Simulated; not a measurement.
# SiGa2Ce3Mn3, PBE: a self-consistent calculation at fixed positions

Program: an electronic-structure code (development build), plane waves with its own PAW datasets. The cell is a known structure type with other elements put in, then strained and with its atoms displaced. It was generated, and needn't be a real material.

## Input

Lengths are in Å, energies in eV and positions fractional. Keys for the starting density, mixing and convergence are left out.

```yaml
crystal:
  lattice:
    - [3.544055, 6.353056, -0.24985]
    - [-3.383521, 6.260371, -0.349289]
    - [0.060632, -0.210919, 4.56997]
  atoms:
    - { symbol: Si, position: [0.012045, 0.990954, 0.437136] }
    - { symbol: Ga, position: [0.317958, 0.341289, 0.037529] }
    - { symbol: Ga, position: [0.652127, 0.659533, 0.991755] }
    - { symbol: Ce, position: [0.515738, 0.458518, 0.544118] }
    - { symbol: Ce, position: [0.423678, 0.030122, 0.507658] }
    - { symbol: Ce, position: [0.99645, 0.580612, 0.505053] }
    - { symbol: Mn, position: [0.293292, 0.726055, 0.036956] }
    - { symbol: Mn, position: [0.749658, 0.996051, 0.027719] }
    - { symbol: Mn, position: [0.99481, 0.274101, 0.976894] }
kpoints:
  mp_grid: { grid: [3, 3, 4], shift: [0.5, 0.5, 0.0] }
magnetization:
  spin_polarized: false
scf:
  occupations: { method: fermi_dirac }
  lower_state_search: "off"
hamiltonian:
  pseudopotentials: { kind: paw }
  xc: pbe
basis:
  ecutwfc: 420
```

## Result

- Free energy: -39622.5822 eV per cell, -4402.5091 eV per atom (its zero depends on the PAW datasets)
- Energy extrapolated to zero smearing: -39622.1508 eV per cell
- Valence electrons: 111
- k-points at the start of the run: 19
- Spin: not polarised

Electrons near each atom are the smooth valence density's integral over a sphere (radii in Å: Si 1.40, Ga 1.40, Ce 1.40, Mn 1.40). The spheres may overlap, only waves up to 11 Å⁻¹ are summed, and the values aren't ionic charges.

| Atom | Electrons |
|---|---|
| Si 1 | 3.06 |
| Ga 2 | 12.26 |
| Ga 3 | 12.24 |
| Ce 4 | 9.42 |
| Ce 5 | 9.36 |
| Ce 6 | 9.37 |
| Mn 7 | 14.39 |
| Mn 8 | 14.13 |
| Mn 9 | 14.16 |

Long-wave Fourier components of the smooth valence density, as its integral over the cell times exp(-iG·r), in electrons:

| h k l | d, Å | Re | Im |
|---|---|---|---|
| 1 1 0 | 6.284 | -4.29 | 0.61 |
| 1 0 0 | 6.138 | -7.01 | -3.61 |
| 0 1 0 | 5.994 | -8.19 | 0.89 |
| 0 0 1 | 4.553 | 34.1 | -3.52 |
| 1 1 -1 | 3.864 | -1.21 | -3.43 |
| 0 1 -1 | 3.755 | -1.72 | 3.14 |
| 1 0 -1 | 3.692 | 5.38 | 1.83 |
| 2 1 0 | 3.630 | -2.80 | -12.5 |
| 1 0 1 | 3.623 | -1.23 | 3.14 |
| 1 2 0 | 3.541 | 1.36 | 19.9 |
| 1 1 1 | 3.533 | 9.64 | -5.51 |
| 0 1 1 | 3.509 | 2.86 | -2.90 |
| 1 -1 0 | 3.462 | 4.87 | 20.4 |
| 2 2 0 | 3.142 | -8.48 | -2.45 |

This state isn't known to be the ground state.
